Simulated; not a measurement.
# AgTlHg2, PBE0: a self-consistent calculation at fixed positions

Program: an electronic-structure code (development build), plane waves with its own PAW datasets. The cell is a known structure type with other elements put in, at an estimated volume. It was generated, and needn't be a real material.

## Input

Lengths are in Å, energies in eV and positions fractional. Keys for the starting density, mixing and convergence are left out.

```yaml
crystal:
  lattice:
    - [0.0, 3.784311, 0.0]
    - [3.784311, 0.0, 0.0]
    - [1.892156, 1.892156, -7.346584]
  atoms:
    - { symbol: Ag, position: [0.75, 0.25, 0.5] }
    - { symbol: Tl, position: [0.0, 0.0, 0.0] }
    - { symbol: Hg, position: [0.369, 0.369, 0.262] }
    - { symbol: Hg, position: [0.631, 0.631, 0.738] }
kpoints:
  mp_grid: { grid: [3, 3, 2], shift: [0, 0, 0] }
magnetization:
  spin_polarized: false
scf:
  occupations: { method: fermi_dirac, width: 0.1443 }
hamiltonian:
  pseudopotentials: { kind: paw }
  xc: pbe0
basis:
  ecutwfc: 420
```

## Result

The hybrid ran on the mesh above. Its free energy and density were then corrected to a 5×5×3 mesh, by adding the change that a PBE run showed between the two meshes.

- Free energy: -46664.2198 eV per cell, -11666.0550 eV per atom (its zero depends on the PAW datasets)
- Valence electrons: 72
- k-points at the start of the run: 8
- Spin: not polarised

Electrons near each atom are the smooth valence density's integral over a sphere (radii in Å: Ag 1.40, Tl 1.40, Hg 1.40). The spheres may overlap, only waves up to 11 Å⁻¹ are summed, and the values aren't ionic charges.

| Atom | Electrons |
|---|---|
| Ag 1 | 18.24 |
| Tl 2 | 11.21 |
| Hg 3 | 18.63 |
| Hg 4 | 18.63 |

Long-wave Fourier components of the smooth valence density, as its integral over the cell times exp(-iG·r), in electrons:

| h k l | d, Å | Re | Im |
|---|---|---|---|
| 0 0 1 | 7.347 | -8.89 | 0.00 |
| 0 0 2 | 3.673 | -5.88 | 0.00 |
| 0 1 0 | 3.665 | -11.3 | -14.3 |
| 0 1 1 | 3.665 | -11.3 | 14.3 |
| 1 0 0 | 3.665 | -11.3 | 14.3 |
| 1 0 1 | 3.665 | -11.3 | -14.3 |
| 0 1 2 | 2.995 | 26.4 | -12.6 |
| 0 1 -1 | 2.995 | 26.4 | 12.6 |
| 1 0 2 | 2.995 | 26.4 | 12.6 |
| 1 0 -1 | 2.995 | 26.4 | -12.6 |
| 1 -1 0 | 2.676 | 17.0 | -0.01 |
| 1 1 1 | 2.676 | 17.0 | 0.00 |
| 1 -1 1 | 2.514 | 14.8 | -0.01 |
| 1 -1 -1 | 2.514 | 14.8 | -0.01 |

This state isn't known to be the ground state.
